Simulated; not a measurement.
# Sr2F2Zn2P2, PBE: a self-consistent calculation at fixed positions

Program: an electronic-structure code (development build), plane waves with its own PAW datasets. The cell is disordered. It was generated, and needn't be a real material.

## Input

Lengths are in Å, energies in eV and positions fractional. Keys for the starting density, mixing and convergence are left out.

```yaml
crystal:
  lattice:
    - [5.218283, 0.064036, -0.395549]
    - [0.461718, 5.841003, -1.101197]
    - [-0.37039, -0.128109, 5.394758]
  atoms:
    - { symbol: Sr, position: [0.911539, 0.45377, 0.212335] }
    - { symbol: Sr, position: [0.071299, 0.091575, 0.644408] }
    - { symbol: F, position: [0.623597, 0.833564, 0.119577] }
    - { symbol: F, position: [0.761767, 0.69456, 0.784947] }
    - { symbol: Zn, position: [0.357798, 0.61467, 0.840734] }
    - { symbol: Zn, position: [0.020008, 0.900042, 0.087239] }
    - { symbol: P, position: [0.492241, 0.164314, 0.305562] }
    - { symbol: P, position: [0.527897, 0.793672, 0.470958] }
kpoints:
  mp_grid: { grid: [4, 3, 4], shift: [0.5, 0.0, 0.5] }
magnetization:
  spin_polarized: false
scf:
  occupations: { method: fermi_dirac }
  lower_state_search: "off"
hamiltonian:
  pseudopotentials: { kind: paw }
  xc: pbe
basis:
  ecutwfc: 420
```

## Result

- Free energy: -16852.5922 eV per cell, -2106.5740 eV per atom (its zero depends on the PAW datasets)
- Energy extrapolated to zero smearing: -16852.5407 eV per cell
- Valence electrons: 68
- k-points at the start of the run: 24
- Spin: not polarised

Electrons near each atom are the smooth valence density's integral over a sphere (radii in Å: Sr 1.40, F 0.96, Zn 1.40, P 1.39). The spheres may overlap, only waves up to 11 Å⁻¹ are summed, and the values aren't ionic charges.

| Atom | Electrons |
|---|---|
| Sr 1 | 8.07 |
| Sr 2 | 8.09 |
| F 3 | 6.74 |
| F 4 | 6.69 |
| Zn 5 | 11.08 |
| Zn 6 | 11.26 |
| P 7 | 4.24 |
| P 8 | 4.38 |

Long-wave Fourier components of the smooth valence density, as its integral over the cell times exp(-iG·r), in electrons:

| h k l | d, Å | Re | Im |
|---|---|---|---|
| 0 1 0 | 5.809 | 3.78 | 19.1 |
| 0 0 1 | 5.243 | 13.0 | -0.20 |
| 1 0 0 | 5.165 | 5.30 | 2.46 |
| 0 1 -1 | 4.352 | 4.07 | 19.3 |
| 1 1 0 | 4.012 | 2.72 | -6.82 |
| 1 0 -1 | 3.935 | -4.42 | 5.50 |
| 1 -1 0 | 3.724 | 12.1 | 5.55 |
| 1 1 -1 | 3.627 | 2.70 | -2.32 |
| 0 1 1 | 3.553 | -5.82 | 6.60 |
| 1 0 1 | 3.468 | 9.99 | -3.28 |
| 1 -1 1 | 3.092 | -3.58 | 10.5 |
| 1 -1 -1 | 2.982 | 10.7 | -7.72 |
| 0 2 0 | 2.905 | 0.23 | -1.63 |
| 1 1 1 | 2.875 | 6.38 | 12.2 |

This state isn't known to be the ground state.
